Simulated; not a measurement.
# SrB6, r2SCAN: a self-consistent calculation at fixed positions

Program: an electronic-structure code (development build), plane waves with its own PAW datasets. The cell is strained, with displaced atoms. It was generated, and needn't be a real material.

## Input

Lengths are in Å, energies in eV and positions fractional. Keys for the starting density, mixing and convergence are left out.

```yaml
crystal:
  lattice:
    - [4.301816, -0.029549, -0.017433]
    - [-0.029549, 4.288549, 0.014698]
    - [-0.017433, 0.014698, 4.224172]
  atoms:
    - { symbol: Sr, position: [0.002206, 0.993808, 0.036441] }
    - { symbol: B, position: [0.514139, 0.49075, 0.205073] }
    - { symbol: B, position: [0.498063, 0.512156, 0.782028] }
    - { symbol: B, position: [0.20479, 0.487428, 0.51074] }
    - { symbol: B, position: [0.783923, 0.495106, 0.470627] }
    - { symbol: B, position: [0.497757, 0.19376, 0.487904] }
    - { symbol: B, position: [0.521776, 0.775942, 0.476035] }
kpoints:
  mp_grid: { grid: [4, 4, 4], shift: [0.0, 0.5, 0.5] }
magnetization:
  spin_polarized: false
scf:
  occupations: { method: fermi_dirac }
  lower_state_search: "off"
hamiltonian:
  pseudopotentials: { kind: paw }
  xc: r2scan
basis:
  ecutwfc: 500
```

## Result

- Free energy: -4497.3635 eV per cell, -642.4805 eV per atom (its zero depends on the PAW datasets)
- Energy extrapolated to zero smearing: -4497.3634 eV per cell
- Valence electrons: 28
- k-points at the start of the run: 32
- Spin: not polarised

Electrons near each atom are the smooth valence density's integral over a sphere (radii in Å: Sr 1.40, B 1.15). The spheres may overlap, only waves up to 11 Å⁻¹ are summed, and the values aren't ionic charges.

| Atom | Electrons |
|---|---|
| Sr 1 | 8.01 |
| B 2 | 3.62 |
| B 3 | 3.43 |
| B 4 | 3.32 |
| B 5 | 3.62 |
| B 6 | 3.35 |
| B 7 | 3.59 |

Long-wave Fourier components of the smooth valence density, as its integral over the cell times exp(-iG·r), in electrons:

| h k l | d, Å | Re | Im |
|---|---|---|---|
| 1 0 0 | 4.301 | -0.92 | 0.38 |
| 0 1 0 | 4.288 | -0.89 | 0.17 |
| 0 0 1 | 4.224 | -1.02 | -2.16 |
| 1 -1 0 | 3.058 | 6.42 | -0.23 |
| 1 0 -1 | 3.026 | 5.48 | 0.54 |
| 0 1 1 | 3.020 | 5.89 | -0.72 |
| 1 1 0 | 3.016 | 5.79 | -0.18 |
| 1 0 1 | 3.002 | 6.38 | -1.01 |
| 0 1 -1 | 2.999 | 5.90 | 1.23 |
| 1 -1 -1 | 2.490 | 5.30 | 0.45 |
| 1 -1 1 | 2.465 | 4.26 | -0.99 |
| 1 1 -1 | 2.456 | 5.40 | 0.86 |
| 1 1 1 | 2.454 | 4.80 | -0.54 |
| 2 0 0 | 2.151 | 4.13 | -0.45 |

This state isn't known to be the ground state.
